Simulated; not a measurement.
# Cu2Yb2Ge2, PBEsol +U: a self-consistent calculation at fixed positions

Program: an electronic-structure code (development build), plane waves with its own PAW datasets. The cell matches entry 1535248 of the Crystallography Open Database, at 1.036 times its volume per atom.

## Input

Lengths are in Å, energies in eV and positions fractional. Keys for the starting density, mixing and convergence are left out.

```yaml
crystal:
  lattice:
    - [2.13164, 3.692105, 0.0]
    - [-2.13164, 3.692105, 0.0]
    - [0.0, 0.0, 7.121994]
  atoms:
    - { symbol: Cu, position: [0.3333, 0.3334, 0.7119] }
    - { symbol: Cu, position: [0.6666, 0.6667, 0.2119] }
    - { symbol: Yb, position: [0.0, 0.0, 0.0] }
    - { symbol: Yb, position: [0.0, 0.0, 0.5] }
    - { symbol: Ge, position: [0.3333, 0.3334, 0.2752] }
    - { symbol: Ge, position: [0.6666, 0.6667, 0.7752] }
kpoints:
  mp_grid: { grid: [5, 5, 3], shift: [0.0, 0.0, 0.5] }
magnetization:
  spin_polarized: false
scf:
  occupations: { method: cold, width: 0.0123 }
hamiltonian:
  pseudopotentials: { kind: paw }
  xc: pbesol
  hubbard:
    projectors: all-electron-ortho-atomic
    sites:
      - { species: Cu, l: d, u_eff: 1.54 }
      - { species: Yb, l: f, u_eff: 6.51 }
basis:
  ecutwfc: 420
```

## Result

- Free energy: -49039.0249 eV per cell, -8173.1708 eV per atom (its zero depends on the PAW datasets)
- Energy extrapolated to zero smearing: -49039.0250 eV per cell
- Valence electrons: 114
- k-points at the start of the run: 24
- Spin: not polarised

Electrons near each atom are the smooth valence density's integral over a sphere (radii in Å: Cu 1.40, Yb 1.40, Ge 1.40). The spheres may overlap, only waves up to 11 Å⁻¹ are summed, and the values aren't ionic charges.

| Atom | Electrons |
|---|---|
| Cu 1 | 18.74 |
| Cu 2 | 18.74 |
| Yb 3 | 22.17 |
| Yb 4 | 22.17 |
| Ge 5 | 13.14 |
| Ge 6 | 13.14 |

Eigenvalues of the Hubbard occupation matrices (for one spin):

- Cu 1 3d: 0.96 0.96 0.97 0.98 0.98
- Cu 2 3d: 0.96 0.96 0.97 0.98 0.98
- Yb 3 4f: 0.99 0.99 0.99 0.99 0.99 1.00 1.00
- Yb 4 4f: 0.99 0.99 0.99 0.99 0.99 1.00 1.00

Long-wave Fourier components of the smooth valence density, as its integral over the cell times exp(-iG·r), in electrons:

| h k l | d, Å | Re | Im |
|---|---|---|---|
| 0 1 0 | 3.692 | 10.2 | 0.01 |
| 1 0 0 | 3.692 | 10.2 | -0.01 |
| 1 1 0 | 3.692 | 10.2 | 0.00 |
| 0 0 2 | 3.561 | -11.7 | -7.78 |
| 0 1 1 | 3.278 | 8.08 | 9.01 |
| 0 1 -1 | 3.278 | -8.08 | 9.02 |
| 1 0 1 | 3.278 | 8.08 | 9.02 |
| 1 0 -1 | 3.278 | -8.08 | 9.01 |
| 1 1 1 | 3.278 | -8.08 | -9.02 |
| 1 1 -1 | 3.278 | 8.08 | -9.02 |
| 0 1 2 | 2.563 | 50.0 | 3.44 |
| 0 1 -2 | 2.563 | 50.0 | -3.45 |
| 1 0 2 | 2.563 | 50.0 | 3.45 |
| 1 0 -2 | 2.563 | 50.0 | -3.44 |

This state isn't known to be the ground state.
